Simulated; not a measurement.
# Cr8Fe8S16, a composed functional: a self-consistent calculation at fixed positions

Program: an electronic-structure code (development build), plane waves with its own PAW datasets. The cell is disordered. It was generated, and needn't be a real material.

## Input

Lengths are in Å, energies in eV and positions fractional. Keys for the starting density, mixing and convergence are left out.

```yaml
crystal:
  lattice:
    - [9.00988, 0.709387, -0.532536]
    - [0.777738, 8.210463, 3.280536]
    - [0.123227, 0.787287, 8.977242]
  atoms:
    - { symbol: Cr, position: [0.221879, 0.813041, 0.848385] }
    - { symbol: Cr, position: [0.353751, 0.452116, 0.084775] }
    - { symbol: Cr, position: [0.819412, 0.671143, 0.323938] }
    - { symbol: Cr, position: [0.452433, 0.191873, 0.971552] }
    - { symbol: Cr, position: [0.74164, 0.219232, 0.836689] }
    - { symbol: Cr, position: [0.923433, 0.022314, 0.704536] }
    - { symbol: Cr, position: [0.770983, 0.110197, 0.240739] }
    - { symbol: Cr, position: [0.052502, 0.609669, 0.124159] }
    - { symbol: Fe, position: [0.141486, 0.354535, 0.865302] }
    - { symbol: Fe, position: [0.047724, 0.778054, 0.591541] }
    - { symbol: Fe, position: [0.186399, 0.264488, 0.358818] }
    - { symbol: Fe, position: [0.513651, 0.731225, 0.531493] }
    - { symbol: Fe, position: [0.009243, 0.35943, 0.569658] }
    - { symbol: Fe, position: [0.466457, 0.093838, 0.329476] }
    - { symbol: Fe, position: [0.211811, 0.985427, 0.058474] }
    - { symbol: Fe, position: [0.311021, 0.170814, 0.686292] }
    - { symbol: S, position: [0.503655, 0.667035, 0.84304] }
    - { symbol: S, position: [0.07503, 0.040214, 0.29308] }
    - { symbol: S, position: [0.614858, 0.099826, 0.636551] }
    - { symbol: S, position: [0.539801, 0.864172, 0.211167] }
    - { symbol: S, position: [0.566616, 0.355772, 0.352375] }
    - { symbol: S, position: [0.105598, 0.74586, 0.323856] }
    - { symbol: S, position: [0.635535, 0.611299, 0.116172] }
    - { symbol: S, position: [0.363759, 0.657264, 0.239501] }
    - { symbol: S, position: [0.48051, 0.897905, 0.92897] }
    - { symbol: S, position: [0.749625, 0.842302, 0.616919] }
    - { symbol: S, position: [0.790337, 0.541883, 0.653939] }
    - { symbol: S, position: [0.757541, 0.872841, 0.987538] }
    - { symbol: S, position: [0.925173, 0.593934, 0.863979] }
    - { symbol: S, position: [0.720693, 0.431307, 0.978159] }
    - { symbol: S, position: [0.471697, 0.424064, 0.576435] }
    - { symbol: S, position: [0.877595, 0.365662, 0.290585] }
kpoints:
  mp_grid: { grid: [2, 3, 3], shift: [0.5, 0.5, 0.5] }
magnetization:
  spin_polarized: false
scf:
  occupations: { method: fermi_dirac }
  lower_state_search: "off"
hamiltonian:
  pseudopotentials: { kind: paw }
  xc: { exchange: r2scan, correlation: pbe }
basis:
  ecutwfc: 500
```

## Result

- Free energy: -77375.7551 eV per cell, -2417.9923 eV per atom (its zero depends on the PAW datasets)
- Energy extrapolated to zero smearing: -77374.7850 eV per cell
- Valence electrons: 336
- k-points at the start of the run: 9
- Spin: not polarised

Electrons near each atom are the smooth valence density's integral over a sphere (radii in Å: Cr 1.40, Fe 1.40, S 1.32). The spheres may overlap, only waves up to 11 Å⁻¹ are summed, and the values aren't ionic charges.

| Atom | Electrons |
|---|---|
| Cr 1 | 12.77 |
| Cr 2 | 12.76 |
| Cr 3 | 12.77 |
| Cr 4 | 12.75 |
| Cr 5 | 12.75 |
| Cr 6 | 12.69 |
| Cr 7 | 12.63 |
| Cr 8 | 12.76 |
| Fe 9 | 14.92 |
| Fe 10 | 15.03 |
| Fe 11 | 15.04 |
| Fe 12 | 15.03 |
| Fe 13 | 15.03 |
| Fe 14 | 15.05 |
| Fe 15 | 15.00 |
| Fe 16 | 15.04 |
| S 17 | 5.26 |
| S 18 | 5.17 |
| S 19 | 5.14 |
| S 20 | 5.27 |
| S 21 | 5.14 |
| S 22 | 5.19 |
| S 23 | 5.28 |
| S 24 | 5.13 |
| S 25 | 5.28 |
| S 26 | 5.18 |
| S 27 | 5.26 |
| S 28 | 5.22 |
| S 29 | 5.23 |
| S 30 | 5.21 |
| S 31 | 5.10 |
| S 32 | 5.14 |

Long-wave Fourier components of the smooth valence density, as its integral over the cell times exp(-iG·r), in electrons:

| h k l | d, Å | Re | Im |
|---|---|---|---|
| 1 0 0 | 8.909 | 6.61 | -22.1 |
| 0 0 1 | 7.996 | 3.11 | 1.65 |
| 0 1 0 | 7.805 | 10.0 | -16.2 |
| 0 1 1 | 7.601 | 4.73 | 3.49 |
| 1 1 0 | 6.453 | -30.1 | 5.68 |
| 1 0 -1 | 6.317 | -16.4 | -32.4 |
| 1 1 1 | 5.966 | 22.7 | 25.0 |
| 1 0 1 | 5.641 | -11.0 | -4.26 |
| 1 -1 -1 | 5.614 | -11.7 | -13.8 |
| 1 -1 0 | 5.422 | -2.30 | -13.0 |
| 0 1 -1 | 4.622 | -6.34 | -12.1 |
| 0 1 2 | 4.495 | 5.79 | 21.8 |
| 2 0 0 | 4.455 | 5.71 | -5.35 |
| 1 1 -1 | 4.418 | 9.96 | -1.27 |

This state isn't known to be the ground state.
